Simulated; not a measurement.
# Dy2Ru4La4, PBE: a self-consistent calculation at fixed positions

Program: an electronic-structure code (development build), plane waves with its own PAW datasets. The cell is disordered. It was generated, and needn't be a real material.

## Input

Lengths are in Å, energies in eV and positions fractional. Keys for the starting density, mixing and convergence are left out.

```yaml
crystal:
  lattice:
    - [7.214802, 0.896397, -0.824046]
    - [0.389351, 6.256994, -1.280404]
    - [-0.183172, -0.530022, 5.821593]
  atoms:
    - { symbol: Dy, position: [0.739308, 0.179944, 0.329058] }
    - { symbol: Dy, position: [0.882365, 0.288808, 0.911676] }
    - { symbol: Ru, position: [0.584608, 0.796294, 0.06089] }
    - { symbol: Ru, position: [0.799901, 0.736762, 0.427311] }
    - { symbol: Ru, position: [0.548905, 0.939592, 0.686848] }
    - { symbol: Ru, position: [0.391622, 0.171672, 0.049426] }
    - { symbol: La, position: [0.164994, 0.549024, 0.305368] }
    - { symbol: La, position: [0.459642, 0.412293, 0.725921] }
    - { symbol: La, position: [0.148833, 0.840008, 0.932185] }
    - { symbol: La, position: [0.164225, 0.074839, 0.511047] }
kpoints:
  mp_grid: { grid: [3, 3, 3], shift: [0.0, 0.0, 0.0] }
magnetization:
  spin_polarized: false
scf:
  occupations: { method: fermi_dirac }
  lower_state_search: "off"
hamiltonian:
  pseudopotentials: { kind: paw }
  xc: pbe
basis:
  ecutwfc: 420
```

## Result

- Free energy: -69714.6897 eV per cell, -6971.4690 eV per atom (its zero depends on the PAW datasets)
- Energy extrapolated to zero smearing: -69713.8306 eV per cell
- Valence electrons: 148
- k-points at the start of the run: 14
- Spin: not polarised

Electrons near each atom are the smooth valence density's integral over a sphere (radii in Å: Dy 1.40, Ru 1.40, La 1.40). The spheres may overlap, only waves up to 11 Å⁻¹ are summed, and the values aren't ionic charges.

| Atom | Electrons |
|---|---|
| Dy 1 | 18.07 |
| Dy 2 | 18.04 |
| Ru 3 | 15.12 |
| Ru 4 | 15.02 |
| Ru 5 | 15.15 |
| Ru 6 | 15.28 |
| La 7 | 8.51 |
| La 8 | 8.52 |
| La 9 | 8.43 |
| La 10 | 8.48 |

Long-wave Fourier components of the smooth valence density, as its integral over the cell times exp(-iG·r), in electrons:

| h k l | d, Å | Re | Im |
|---|---|---|---|
| 1 0 0 | 7.128 | -15.3 | 21.7 |
| 0 1 0 | 6.038 | 22.6 | -11.1 |
| 0 0 1 | 5.569 | 9.94 | -4.54 |
| 1 1 0 | 5.041 | -14.5 | -2.65 |
| 0 1 -1 | 4.779 | -1.94 | -13.4 |
| 1 0 -1 | 4.623 | -17.1 | -2.75 |
| 1 1 -1 | 4.446 | -14.6 | -18.3 |
| 1 -1 0 | 4.270 | -15.6 | 10.1 |
| 1 0 1 | 4.186 | 0.99 | -15.1 |
| 0 1 1 | 3.638 | -0.09 | -8.58 |
| 1 -1 1 | 3.619 | -11.0 | 1.87 |
| 2 0 0 | 3.564 | -6.86 | 2.00 |
| 2 1 0 | 3.321 | 30.8 | -6.41 |
| 1 1 1 | 3.286 | 13.9 | -15.2 |

This state isn't known to be the ground state.
